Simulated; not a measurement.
# DyO2, r2SCAN +U: a self-consistent calculation at fixed positions

Program: an electronic-structure code (development build), plane waves with its own PAW datasets. The cell is a known structure type with other elements put in, then strained and with its atoms displaced. It was generated, and needn't be a real material.

## Input

Lengths are in Å, energies in eV and positions fractional. Keys for the starting density, mixing and convergence are left out.

```yaml
crystal:
  lattice:
    - [0.023221, 2.546128, 2.519649]
    - [2.593558, -0.012241, 2.555111]
    - [2.592912, 2.580945, -0.011595]
  atoms:
    - { symbol: Dy, position: [0.999288, 0.99132, 0.009197] }
    - { symbol: O, position: [0.252319, 0.242813, 0.248703] }
    - { symbol: O, position: [0.762659, 0.757405, 0.750396] }
kpoints:
  mp_grid: { grid: [6, 6, 6], shift: [0.0, 0.0, 0.0] }
magnetization:
  spin_polarized: false
scf:
  occupations: { method: fermi_dirac }
hamiltonian:
  pseudopotentials: { kind: paw }
  xc: r2scan
  hubbard: { projectors: atomic, sites: [{ species: Dy, l: f, u_eff: 2.7 }] }
basis:
  ecutwfc: 500
```

## Result

- Free energy: -11753.2767 eV per cell, -3917.7589 eV per atom (its zero depends on the PAW datasets)
- Energy extrapolated to zero smearing: -11753.2722 eV per cell
- Valence electrons: 32
- k-points at the start of the run: 112
- Spin: not polarised

Electrons near each atom are the smooth valence density's integral over a sphere (radii in Å: Dy 1.40, O 0.95). The spheres may overlap, only waves up to 11 Å⁻¹ are summed, and the values aren't ionic charges.

| Atom | Electrons |
|---|---|
| Dy 1 | 18.14 |
| O 2 | 5.77 |
| O 3 | 5.78 |

Eigenvalues of the Hubbard occupation matrices (for one spin):

- Dy 1 4f: 0.10 0.12 0.28 1.00 1.00 1.00 1.00

Long-wave Fourier components of the smooth valence density, as its integral over the cell times exp(-iG·r), in electrons:

| h k l | d, Å | Re | Im |
|---|---|---|---|
| 0 1 0 | 2.980 | 12.9 | 0.68 |
| 0 0 1 | 2.979 | 12.5 | -0.71 |
| 1 1 1 | 2.961 | 11.6 | 0.05 |
| 1 0 0 | 2.925 | 12.6 | 0.04 |
| 0 1 1 | 2.582 | 2.92 | -0.05 |
| 1 0 1 | 2.569 | 2.89 | -0.23 |
| 1 1 0 | 2.543 | 2.88 | 1.03 |
| 1 1 2 | 1.829 | 12.8 | -0.65 |
| 0 1 -1 | 1.824 | 12.7 | 0.82 |
| 1 2 1 | 1.820 | 12.6 | 0.17 |
| 1 -1 0 | 1.813 | 12.6 | -0.61 |
| 1 0 -1 | 1.803 | 12.5 | 0.19 |
| 2 1 1 | 1.791 | 12.3 | -0.43 |
| 1 2 2 | 1.559 | 6.23 | -0.04 |

This state isn't known to be the ground state.
